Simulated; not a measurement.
# Li3LaBi2, a composed functional: a self-consistent calculation at fixed positions

Program: an electronic-structure code (development build), plane waves with its own PAW datasets. The cell is strained, with displaced atoms. It was generated, and needn't be a real material.

## Input

Lengths are in Å, energies in eV and positions fractional. Keys for the starting density, mixing and convergence are left out.

```yaml
crystal:
  lattice:
    - [4.717989, -0.045853, -0.043705]
    - [-2.398704, 4.11065, 0.017973]
    - [-0.070127, -0.007187, 7.600252]
  atoms:
    - { symbol: Li, position: [0.384412, 0.714012, 0.6394] }
    - { symbol: Li, position: [0.664773, 0.353804, 0.361481] }
    - { symbol: Li, position: [0.058872, 0.993597, 0.450386] }
    - { symbol: La, position: [0.923309, 0.929887, 0.976327] }
    - { symbol: Bi, position: [0.35523, 0.693832, 0.257431] }
    - { symbol: Bi, position: [0.681487, 0.263597, 0.748304] }
kpoints:
  mp_grid: { grid: [5, 5, 3], shift: [0.5, 0.0, 0.0] }
magnetization:
  spin_polarized: false
scf:
  occupations: { method: fermi_dirac }
  lower_state_search: "off"
hamiltonian:
  pseudopotentials: { kind: paw }
  xc: { exchange: { rpw86: 0.23, rpbe: 0.77 }, correlation: pbe }
basis:
  ecutwfc: 420
```

## Result

- Free energy: -31747.2171 eV per cell, -5291.2029 eV per atom (its zero depends on the PAW datasets)
- Energy extrapolated to zero smearing: -31747.2147 eV per cell
- Valence electrons: 50
- k-points at the start of the run: 38
- Spin: not polarised

Electrons near each atom are the smooth valence density's integral over a sphere (radii in Å: Li 1.40, La 1.40, Bi 1.40). The spheres may overlap, only waves up to 11 Å⁻¹ are summed, and the values aren't ionic charges.

| Atom | Electrons |
|---|---|
| Li 1 | 2.87 |
| Li 2 | 2.72 |
| Li 3 | 2.55 |
| La 4 | 8.22 |
| Bi 5 | 13.03 |
| Bi 6 | 13.10 |

Long-wave Fourier components of the smooth valence density, as its integral over the cell times exp(-iG·r), in electrons:

| h k l | d, Å | Re | Im |
|---|---|---|---|
| 0 0 1 | 7.599 | 2.24 | 0.54 |
| 1 -1 0 | 4.120 | -8.54 | 3.05 |
| 0 1 0 | 4.087 | 1.31 | 2.47 |
| 1 0 0 | 4.051 | -6.18 | 3.70 |
| 0 0 2 | 3.800 | -13.5 | 3.58 |
| 1 -1 -1 | 3.645 | -4.83 | 3.99 |
| 0 1 -1 | 3.603 | -11.3 | -1.57 |
| 1 0 -1 | 3.600 | 19.1 | 1.52 |
| 1 -1 1 | 3.599 | 14.4 | -2.49 |
| 0 1 1 | 3.596 | 19.3 | 4.72 |
| 1 0 1 | 3.550 | -9.46 | 4.62 |
| 1 -1 -2 | 2.814 | 12.3 | -4.95 |
| 1 0 -2 | 2.795 | 14.3 | -1.96 |
| 0 1 -2 | 2.786 | 5.89 | 0.81 |

This state isn't known to be the ground state.
